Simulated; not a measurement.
# CrSe2Li, PBE0: a self-consistent calculation at fixed positions

Program: an electronic-structure code (development build), plane waves with its own PAW datasets. The cell is a known structure type with other elements put in, then strained and with its atoms displaced. It was generated, and needn't be a real material.

## Input

Lengths are in Å, energies in eV and positions fractional. Keys for the starting density, mixing and convergence are left out.

```yaml
crystal:
  lattice:
    - [1.816721, 3.188531, 0.227422]
    - [-1.847847, 3.206501, 0.080817]
    - [0.255371, 0.309992, 6.2315]
  atoms:
    - { symbol: Cr, position: [0.990936, 0.039089, 0.022713], spin: 3.0 }
    - { symbol: Se, position: [0.309224, 0.33784, 0.211274] }
    - { symbol: Se, position: [0.667192, 0.690998, 0.797606] }
    - { symbol: Li, position: [0.958031, 0.022847, 0.498488] }
kpoints:
  mp_grid: { grid: [3, 3, 2], shift: [0, 0, 0] }
magnetization:
  spin_polarized: true
scf:
  occupations: { method: fermi_dirac, width: 0.0341 }
hamiltonian:
  pseudopotentials: { kind: paw }
  xc: pbe0
basis:
  ecutwfc: 420
```

## Result

The hybrid ran on the mesh above. Its free energy and density were then corrected to a 6×6×3 mesh, by adding the change that a PBE run showed between the two meshes.

- Free energy: -14526.5352 eV per cell, -3631.6338 eV per atom (its zero depends on the PAW datasets)
- Valence electrons: 49
- k-points at the start of the run: 10
- Spin: collinear
- Total spin moment of the cell: about 3.0 μB

Electrons near each atom are the smooth valence density's integral over a sphere (radii in Å: Cr 1.40, Se 1.40, Li 1.40). The spheres may overlap, only waves up to 11 Å⁻¹ are summed, and the values aren't ionic charges. The spin moments are the program's own, from other spheres that don't overlap.

| Atom | Electrons | Spin moment, μB |
|---|---|---|
| Cr 1 | 13.48 | 2.83 |
| Se 2 | 15.33 | -0.08 |
| Se 3 | 15.20 | -0.10 |
| Li 4 | 2.60 | 0.00 |

Long-wave Fourier components of the smooth valence density, as its integral over the cell times exp(-iG·r), in electrons:

| h k l | d, Å | Re | Im |
|---|---|---|---|
| 0 0 1 | 6.194 | 17.6 | -1.99 |
| 0 1 0 | 3.192 | 1.20 | -1.73 |
| 1 1 0 | 3.186 | -2.62 | -1.35 |
| 1 0 0 | 3.149 | 1.74 | 0.31 |
| 0 0 2 | 3.097 | -8.10 | -1.57 |
| 1 1 1 | 2.954 | 19.8 | -3.83 |
| 1 0 1 | 2.953 | -13.8 | -2.28 |
| 0 1 -1 | 2.863 | 23.0 | -1.65 |
| 0 1 1 | 2.812 | -13.9 | -0.74 |
| 1 1 -1 | 2.726 | -11.8 | -0.83 |
| 1 0 -1 | 2.681 | 21.9 | 2.82 |
| 1 0 2 | 2.352 | 7.39 | -1.34 |
| 1 1 2 | 2.338 | 25.2 | -4.56 |
| 0 1 -2 | 2.248 | 23.6 | -0.46 |

This state isn't known to be the ground state.
